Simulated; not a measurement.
# CH4, a composed functional: a self-consistent calculation at fixed positions

Program: an electronic-structure code (development build), plane waves with its own PAW datasets. The system is an isolated atom, molecule or cluster in a periodic box.

## Input

Lengths are in Å, energies in eV and positions fractional. Keys for the starting density, mixing and convergence are left out.

```yaml
crystal:
  lattice:
    - [12.849806, 0.0, 0.0]
    - [0.0, 12.812138, 0.0]
    - [0.0, 0.0, 13.040819]
  atoms:
    - { symbol: C, position: [0.481354976, 0.472776336, 0.489505697] }
    - { symbol: H, position: [0.561188917, 0.440101176, 0.489416317] }
    - { symbol: H, position: [0.456520969, 0.446524706, 0.567616336] }
    - { symbol: H, position: [0.438811083, 0.448496764, 0.432383664] }
    - { symbol: H, position: [0.501255371, 0.559898824, 0.4887195] }
kpoints:
  mp_grid: { grid: [1, 1, 1], shift: [0.0, 0.0, 0.0] }
magnetization:
  spin_polarized: false
scf:
  occupations: { method: fermi_dirac, width: 0.027 }
  lower_state_search: "off"
hamiltonian:
  pseudopotentials: { kind: paw }
  xc: { exchange: r2scan, correlation: pbesol }
basis:
  ecutwfc: 500
```

## Result

- Free energy: -318.0422 eV per cell, -63.6084 eV per atom (its zero depends on the PAW datasets)
- Energy extrapolated to zero smearing: -318.0422 eV per cell
- Valence electrons: 8
- k-points at the start of the run: 1
- Spin: not polarised

Electrons near each atom are the smooth valence density's integral over a sphere (radii in Å: C 1.06, H 0.66). The spheres may overlap, only waves up to 11 Å⁻¹ are summed, and the values aren't ionic charges.

| Atom | Electrons |
|---|---|
| C 1 | 4.64 |
| H 2 | 0.86 |
| H 3 | 0.84 |
| H 4 | 1.04 |
| H 5 | 0.82 |

Long-wave Fourier components of the smooth valence density, as its integral over the cell times exp(-iG·r), in electrons:

| h k l | d, Å | Re | Im |
|---|---|---|---|
| 0 0 1 | 13.041 | -7.62 | -0.39 |
| 1 0 0 | 12.850 | -7.59 | -0.72 |
| 0 1 0 | 12.812 | -7.50 | -1.29 |
| 1 0 1 | 9.153 | 7.20 | 1.01 |
| 1 0 -1 | 9.153 | 7.27 | 0.29 |
| 0 1 1 | 9.139 | 7.11 | 1.57 |
| 0 1 -1 | 9.139 | 7.19 | 0.84 |
| 1 1 0 | 9.073 | 6.99 | 1.88 |
| 1 -1 0 | 9.073 | 7.25 | -0.51 |
| 1 1 1 | 7.448 | -6.60 | -2.08 |
| 1 1 -1 | 7.448 | -6.74 | -1.40 |
| 1 -1 1 | 7.448 | -6.91 | 0.15 |
| 1 -1 -1 | 7.448 | -6.91 | 0.84 |
| 0 0 2 | 6.520 | 6.59 | 0.72 |

This state isn't known to be the ground state.
